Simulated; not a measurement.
# Ho4InGe4Zn2, PBE: a self-consistent calculation at fixed positions

Program: an electronic-structure code (development build), plane waves with its own PAW datasets. The cell is a known structure type with other elements put in, then strained and with its atoms displaced. It was generated, and needn't be a real material.

## Input

Lengths are in Å, energies in eV and positions fractional. Keys for the starting density, mixing and convergence are left out.

```yaml
crystal:
  lattice:
    - [0.128503, 4.239823, 0.057412]
    - [7.713534, -1.885301, -0.044342]
    - [2.270615, -0.022302, -6.615617]
  atoms:
    - { symbol: Ho, position: [0.436007, 0.804841, 0.383855] }
    - { symbol: Ho, position: [0.595335, 0.184661, 0.616258] }
    - { symbol: Ho, position: [0.322438, 0.682397, 0.959678] }
    - { symbol: Ho, position: [0.64656, 0.307909, 0.049424] }
    - { symbol: In, position: [0.001045, 0.012095, 0.976038] }
    - { symbol: Ge, position: [0.198127, 0.400027, 0.751501] }
    - { symbol: Ge, position: [0.804078, 0.606514, 0.26729] }
    - { symbol: Ge, position: [0.098391, 0.130185, 0.350852] }
    - { symbol: Ge, position: [0.933346, 0.869587, 0.635012] }
    - { symbol: Zn, position: [0.248849, 0.43539, 0.378758] }
    - { symbol: Zn, position: [0.786651, 0.556784, 0.673339] }
kpoints:
  mp_grid: { grid: [4, 3, 3], shift: [0.0, 0.0, 0.0] }
magnetization:
  spin_polarized: false
scf:
  occupations: { method: fermi_dirac }
  lower_state_search: "off"
hamiltonian:
  pseudopotentials: { kind: paw }
  xc: pbe
basis:
  ecutwfc: 420
```

## Result

- Free energy: -74689.1618 eV per cell, -6789.9238 eV per atom (its zero depends on the PAW datasets)
- Energy extrapolated to zero smearing: -74687.8416 eV per cell
- Valence electrons: 177
- k-points at the start of the run: 19
- Spin: not polarised

Electrons near each atom are the smooth valence density's integral over a sphere (radii in Å: Ho 1.40, In 1.40, Ge 1.40, Zn 1.40). The spheres may overlap, only waves up to 11 Å⁻¹ are summed, and the values aren't ionic charges.

| Atom | Electrons |
|---|---|
| Ho 1 | 19.06 |
| Ho 2 | 19.06 |
| Ho 3 | 19.00 |
| Ho 4 | 19.05 |
| In 5 | 11.51 |
| Ge 6 | 13.28 |
| Ge 7 | 13.20 |
| Ge 8 | 13.18 |
| Ge 9 | 13.24 |
| Zn 10 | 11.67 |
| Zn 11 | 11.70 |

Long-wave Fourier components of the smooth valence density, as its integral over the cell times exp(-iG·r), in electrons:

| h k l | d, Å | Re | Im |
|---|---|---|---|
| 0 1 0 | 7.339 | -12.6 | -0.94 |
| 0 0 1 | 6.609 | -11.0 | 2.20 |
| 0 1 1 | 5.980 | -2.62 | -2.01 |
| 0 1 -1 | 4.266 | -16.8 | -0.88 |
| 1 0 0 | 4.141 | -6.65 | -1.16 |
| 1 -1 0 | 3.998 | -0.66 | -0.12 |
| 0 2 1 | 3.775 | -9.94 | 2.71 |
| 0 2 0 | 3.670 | -17.4 | -3.74 |
| 1 0 1 | 3.617 | -4.76 | 3.85 |
| 1 -1 -1 | 3.609 | -11.8 | 1.27 |
| 0 1 2 | 3.468 | -4.41 | -2.73 |
| 1 0 -1 | 3.410 | 4.98 | -6.74 |
| 1 1 0 | 3.311 | 19.2 | 3.49 |
| 0 0 2 | 3.305 | 6.14 | 4.70 |

This state isn't known to be the ground state.
